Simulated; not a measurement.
# Hg2Cl2, a composed functional: a self-consistent calculation at fixed positions

Program: an electronic-structure code (development build), plane waves with its own PAW datasets. The cell is a known structure type with other elements put in, then strained and with its atoms displaced. It was generated, and needn't be a real material.

## Input

Lengths are in Å, energies in eV and positions fractional. Keys for the starting density, mixing and convergence are left out.

```yaml
crystal:
  lattice:
    - [0.004376, 4.466533, 0.003773]
    - [4.477302, 0.004376, -0.003491]
    - [2.245005, 2.230952, -5.326343]
  atoms:
    - { symbol: Hg, position: [0.111932, 0.084512, 0.804091] }
    - { symbol: Hg, position: [0.798427, 0.914228, 0.271132] }
    - { symbol: Cl, position: [0.326722, 0.375308, 0.329023] }
    - { symbol: Cl, position: [0.692258, 0.671722, 0.703499] }
kpoints:
  mp_grid: { grid: [3, 3, 2], shift: [0, 0, 0] }
magnetization:
  spin_polarized: false
scf:
  occupations: { method: fermi_dirac }
hamiltonian:
  pseudopotentials: { kind: paw }
  xc: { exchange: pbesol, correlation: pbesol, exx: { coeff: 0.287 } }
basis:
  ecutwfc: 420
```

## Result

The hybrid ran on the mesh above. Its free energy and density were then corrected to a 5×4×4 mesh, by adding the change that a PBEsol run showed between the two meshes.

- Free energy: -29567.6446 eV per cell, -7391.9112 eV per atom (its zero depends on the PAW datasets)
- Valence electrons: 54
- k-points at the start of the run: 10
- Spin: not polarised

Electrons near each atom are the smooth valence density's integral over a sphere (radii in Å: Hg 1.40, Cl 1.28). The spheres may overlap, only waves up to 11 Å⁻¹ are summed, and the values aren't ionic charges.

| Atom | Electrons |
|---|---|
| Hg 1 | 18.53 |
| Hg 2 | 18.59 |
| Cl 3 | 6.18 |
| Cl 4 | 6.24 |

Long-wave Fourier components of the smooth valence density, as the integral over the cell of the density times exp(-iG·r), in electrons:

| h k l | d, Å | Re | Im |
|---|---|---|---|
| 0 0 1 | 5.327 | -0.81 | -0.41 |
| 0 1 1 | 4.130 | 13.0 | -2.97 |
| 0 1 0 | 4.125 | 20.6 | 0.94 |
| 1 0 0 | 4.122 | 12.3 | 4.93 |
| 1 0 1 | 4.117 | 20.5 | 2.29 |
| 1 1 1 | 3.165 | 33.1 | -1.00 |
| 1 -1 0 | 3.159 | 29.9 | 7.08 |
| 0 1 2 | 2.784 | -9.44 | 5.61 |
| 1 0 -1 | 2.782 | -9.34 | -8.63 |
| 0 1 -1 | 2.780 | -3.26 | -2.59 |
| 1 0 2 | 2.777 | -2.65 | 0.07 |
| 1 1 0 | 2.721 | -1.63 | 0.98 |
| 1 1 2 | 2.721 | 2.07 | 0.02 |
| 1 -1 -1 | 2.720 | -10.0 | -4.41 |

This state isn't known to be the ground state.
